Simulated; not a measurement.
# SrFeO2, HSE06: a self-consistent calculation at fixed positions

Program: an electronic-structure code (development build), plane waves with its own PAW datasets. The cell matches entry 4124111 of the Crystallography Open Database, at 0.991 times its volume per atom.

## Input

Lengths are in Å, energies in eV and positions fractional. Keys for the starting density, mixing and convergence are left out.

```yaml
crystal:
  lattice:
    - [3.979128, 0.0, 0.0]
    - [0.0, 3.979128, 0.0]
    - [0.0, 0.0, 3.464412]
  atoms:
    - { symbol: Sr, position: [0.5, 0.5, 0.5] }
    - { symbol: Fe, position: [0.0, 0.0, 0.0], spin: 4.0 }
    - { symbol: O, position: [0.5, 0.0, 0.0] }
    - { symbol: O, position: [0.0, 0.5, 0.0] }
kpoints:
  mp_grid: { grid: [5, 5, 5], shift: [0, 0, 0] }
magnetization:
  spin_polarized: true
scf:
  occupations: { method: fermi_dirac }
hamiltonian:
  pseudopotentials: { kind: paw }
  xc: hse06
basis:
  ecutwfc: 420
```

## Result

- Free energy: -9163.9202 eV per cell, -2290.9800 eV per atom (its zero depends on the PAW datasets)
- Energy extrapolated to zero smearing: -9163.9200 eV per cell
- Valence electrons: 38
- k-points at the start of the run: 18
- Spin: collinear
- Total spin moment of the cell: about 4.0 μB

Electrons near each atom are the smooth valence density's integral over a sphere (radii in Å: Sr 1.40, Fe 1.40, O 0.95). The spheres may overlap, only waves up to 11 Å⁻¹ are summed, and the values aren't ionic charges. The spin moments are the program's own, from other spheres that don't overlap.

| Atom | Electrons | Spin moment, μB |
|---|---|---|
| Sr 1 | 8.10 | -0.01 |
| Fe 2 | 15.72 | 3.44 |
| O 3 | 5.75 | 0.15 |
| O 4 | 5.75 | 0.15 |

Long-wave Fourier components of the smooth valence density, as its integral over the cell times exp(-iG·r), in electrons:

| h k l | d, Å | Re | Im |
|---|---|---|---|
| 0 1 0 | 3.979 | 6.63 | 0.00 |
| 1 0 0 | 3.979 | 6.63 | 0.00 |
| 0 0 1 | 3.464 | 16.6 | 0.00 |
| 1 1 0 | 2.814 | 6.46 | 0.00 |
| 1 -1 0 | 2.814 | 6.46 | 0.00 |
| 0 1 1 | 2.613 | 14.2 | 0.00 |
| 0 1 -1 | 2.613 | 14.2 | 0.00 |
| 1 0 1 | 2.613 | 14.2 | 0.00 |
| 1 0 -1 | 2.613 | 14.2 | 0.00 |
| 1 1 1 | 2.184 | -0.57 | 0.00 |
| 1 1 -1 | 2.184 | -0.57 | 0.00 |
| 1 -1 1 | 2.184 | -0.57 | 0.00 |
| 1 -1 -1 | 2.184 | -0.57 | 0.00 |
| 0 2 0 | 1.990 | 16.8 | 0.00 |

This state isn't known to be the ground state. A hybrid can settle in a wrong state on a partly filled d or f shell, so these values are doubtful.
